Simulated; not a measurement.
# CdSi2Au2, r2SCAN: a self-consistent calculation at fixed positions

Program: an electronic-structure code (development build), plane waves with its own PAW datasets. The cell is a known structure type with other elements put in, then strained and with its atoms displaced. It was generated, and needn't be a real material.

## Input

Lengths are in Å, energies in eV and positions fractional. Keys for the starting density, mixing and convergence are left out.

```yaml
crystal:
  lattice:
    - [-0.026279, 4.329568, 0.000298]
    - [4.27074, -0.026279, 0.010928]
    - [2.10951, 2.151298, -5.03223]
  atoms:
    - { symbol: Cd, position: [0.013954, 0.974103, 0.985302] }
    - { symbol: Si, position: [0.381316, 0.425542, 0.228517] }
    - { symbol: Si, position: [0.632794, 0.629843, 0.733999] }
    - { symbol: Au, position: [0.757642, 0.21885, 0.526206] }
    - { symbol: Au, position: [0.2522, 0.740982, 0.488122] }
kpoints:
  mp_grid: { grid: [5, 5, 4], shift: [0.5, 0.0, 0.5] }
magnetization:
  spin_polarized: false
scf:
  occupations: { method: fermi_dirac }
  lower_state_search: "off"
hamiltonian:
  pseudopotentials: { kind: paw }
  xc: r2scan
basis:
  ecutwfc: 500
```

## Result

- Free energy: -35872.1662 eV per cell, -7174.4332 eV per atom (its zero depends on the PAW datasets)
- Energy extrapolated to zero smearing: -35872.1389 eV per cell
- Valence electrons: 66
- k-points at the start of the run: 50
- Spin: not polarised

Electrons near each atom are the smooth valence density's integral over a sphere (radii in Å: Cd 1.40, Si 1.40, Au 1.40). The spheres may overlap, only waves up to 11 Å⁻¹ are summed, and the values aren't ionic charges.

| Atom | Electrons |
|---|---|
| Cd 1 | 18.58 |
| Si 2 | 3.46 |
| Si 3 | 3.69 |
| Au 4 | 18.12 |
| Au 5 | 18.13 |

Long-wave Fourier components of the smooth valence density, as its integral over the cell times exp(-iG·r), in electrons:

| h k l | d, Å | Re | Im |
|---|---|---|---|
| 0 0 1 | 5.038 | -14.2 | 3.01 |
| 1 0 0 | 3.978 | 13.4 | -1.26 |
| 1 0 1 | 3.977 | 9.02 | 0.16 |
| 0 1 0 | 3.939 | 14.4 | 3.31 |
| 0 1 1 | 3.925 | 14.2 | 4.18 |
| 1 -1 0 | 3.059 | -8.11 | 0.66 |
| 1 1 1 | 3.022 | -8.10 | 0.83 |
| 1 0 -1 | 2.654 | 15.1 | -2.31 |
| 1 0 2 | 2.653 | 18.3 | 0.70 |
| 0 1 -1 | 2.647 | 9.07 | 0.00 |
| 0 1 2 | 2.633 | 8.91 | 4.09 |
| 1 -1 1 | 2.619 | 31.8 | -5.93 |
| 1 -1 -1 | 2.611 | 31.5 | -6.43 |
| 1 1 0 | 2.596 | 32.3 | 2.83 |

This state isn't known to be the ground state.
